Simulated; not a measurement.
# TbSe, PBE: a self-consistent calculation at fixed positions

Program: an electronic-structure code (development build), plane waves with its own PAW datasets. The cell is a known structure type with other elements put in, then strained and with its atoms displaced. It was generated, and needn't be a real material.

## Input

Lengths are in Å, energies in eV and positions fractional. Keys for the starting density, mixing and convergence are left out.

```yaml
crystal:
  lattice:
    - [-0.022565, 3.01941, 3.061019]
    - [2.962751, 0.000946, 3.037507]
    - [2.978211, 3.011359, -0.014514]
  atoms:
    - { symbol: Tb, position: [0.978798, 0.022557, 0.003851] }
    - { symbol: Se, position: [0.433838, 0.514495, 0.538735] }
kpoints:
  mp_grid: { grid: [5, 5, 5], shift: [0.0, 0.5, 0.0] }
magnetization:
  spin_polarized: false
scf:
  occupations: { method: fermi_dirac }
  lower_state_search: "off"
hamiltonian:
  pseudopotentials: { kind: paw }
  xc: pbe
basis:
  ecutwfc: 420
```

## Result

- Free energy: -15411.7781 eV per cell, -7705.8890 eV per atom (its zero depends on the PAW datasets)
- Energy extrapolated to zero smearing: -15411.3523 eV per cell
- Valence electrons: 35
- k-points at the start of the run: 63
- Spin: not polarised

Electrons near each atom are the smooth valence density's integral over a sphere (radii in Å: Tb 1.40, Se 1.40). The spheres may overlap, only waves up to 11 Å⁻¹ are summed, and the values aren't ionic charges.

| Atom | Electrons |
|---|---|
| Tb 1 | 16.84 |
| Se 2 | 15.13 |

Long-wave Fourier components of the smooth valence density, as its integral over the cell times exp(-iG·r), in electrons:

| h k l | d, Å | Re | Im |
|---|---|---|---|
| 1 0 0 | 3.505 | 1.90 | -3.14 |
| 0 0 1 | 3.492 | 1.33 | 2.59 |
| 1 1 1 | 3.470 | 1.01 | -1.40 |
| 0 1 0 | 3.469 | 0.89 | -0.74 |
| 1 1 0 | 3.056 | 22.3 | 3.43 |
| 1 0 1 | 3.015 | 22.5 | 3.16 |
| 0 1 1 | 2.982 | 21.7 | -5.50 |
| 2 1 1 | 2.150 | 15.8 | 4.83 |
| 1 0 -1 | 2.148 | 15.0 | 6.43 |
| 0 1 -1 | 2.143 | 16.6 | 0.26 |
| 1 -1 0 | 2.123 | 15.3 | 6.27 |
| 1 2 1 | 2.121 | 16.5 | -1.54 |
| 1 1 2 | 2.118 | 16.5 | -1.80 |
| 2 1 0 | 1.845 | 1.68 | -3.92 |

This state isn't known to be the ground state.
